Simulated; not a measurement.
# Hg2Ti6, r2SCAN +U: a self-consistent calculation at fixed positions

Program: an electronic-structure code (development build), plane waves with its own PAW datasets. The cell is a known structure type with other elements put in, then strained and with its atoms displaced. It was generated, and needn't be a real material.

## Input

Lengths are in Å, energies in eV and positions fractional. Keys for the starting density, mixing and convergence are left out.

```yaml
crystal:
  lattice:
    - [5.36029, 0.088012, -0.071817]
    - [0.088012, 5.327943, -0.049515]
    - [-0.071817, -0.049515, 5.40901]
  atoms:
    - { symbol: Hg, position: [0.006142, 0.992202, 0.014431] }
    - { symbol: Hg, position: [0.502205, 0.501831, 0.503636] }
    - { symbol: Ti, position: [0.255029, 0.007477, 0.489155] }
    - { symbol: Ti, position: [0.488467, 0.740945, 0.008051] }
    - { symbol: Ti, position: [0.727603, 0.987794, 0.494257] }
    - { symbol: Ti, position: [0.505479, 0.254078, 0.004756] }
    - { symbol: Ti, position: [0.996718, 0.487476, 0.758116] }
    - { symbol: Ti, position: [0.982759, 0.506065, 0.254643] }
kpoints:
  mp_grid: { grid: [4, 4, 4], shift: [0.0, 0.5, 0.5] }
magnetization:
  spin_polarized: false
scf:
  occupations: { method: fermi_dirac }
  lower_state_search: "off"
hamiltonian:
  pseudopotentials: { kind: paw }
  xc: r2scan
  hubbard:
    projectors: all-electron-ortho-atomic
    sites: [{ species: Ti, l: d, u_eff: 4.7 }]
basis:
  ecutwfc: 500
```

## Result

- Free energy: -42655.7424 eV per cell, -5331.9678 eV per atom (its zero depends on the PAW datasets)
- Energy extrapolated to zero smearing: -42655.6641 eV per cell
- Valence electrons: 112
- k-points at the start of the run: 32
- Spin: not polarised

Electrons near each atom are the smooth valence density's integral over a sphere (radii in Å: Hg 1.40, Ti 1.40). The spheres may overlap, only waves up to 11 Å⁻¹ are summed, and the values aren't ionic charges.

| Atom | Electrons |
|---|---|
| Hg 1 | 18.86 |
| Hg 2 | 18.91 |
| Ti 3 | 10.74 |
| Ti 4 | 10.75 |
| Ti 5 | 10.73 |
| Ti 6 | 10.72 |
| Ti 7 | 10.70 |
| Ti 8 | 10.71 |

Eigenvalues of the Hubbard occupation matrices (for one spin):

- Ti 3 3d: 0.07 0.14 0.17 0.23 0.82
- Ti 4 3d: 0.07 0.14 0.17 0.27 0.78
- Ti 5 3d: 0.07 0.12 0.19 0.29 0.75
- Ti 6 3d: 0.06 0.13 0.17 0.28 0.77
- Ti 7 3d: 0.07 0.14 0.16 0.19 0.85
- Ti 8 3d: 0.07 0.12 0.17 0.34 0.71

Long-wave Fourier components of the smooth valence density, as its integral over the cell times exp(-iG·r), in electrons:

| h k l | d, Å | Re | Im |
|---|---|---|---|
| 0 0 1 | 5.407 | 0.18 | -3.06 |
| 1 0 0 | 5.357 | -1.76 | 0.40 |
| 0 1 0 | 5.325 | -0.83 | 0.91 |
| 1 0 -1 | 3.856 | 13.7 | -0.14 |
| 1 1 0 | 3.840 | 11.6 | -1.80 |
| 0 1 -1 | 3.828 | 10.3 | 2.76 |
| 0 1 1 | 3.761 | 12.6 | -2.27 |
| 1 0 1 | 3.756 | 14.3 | -1.92 |
| 1 -1 0 | 3.716 | 11.7 | -2.07 |
| 1 1 -1 | 3.178 | 3.64 | 1.46 |
| 1 1 1 | 3.085 | 3.27 | -0.20 |
| 1 -1 -1 | 3.071 | 1.65 | -0.13 |
| 1 -1 1 | 3.054 | -1.69 | -1.91 |
| 0 0 2 | 2.704 | 36.6 | -1.22 |

A later search on this cell and these settings reached a lower state, so the state above isn't the ground state.
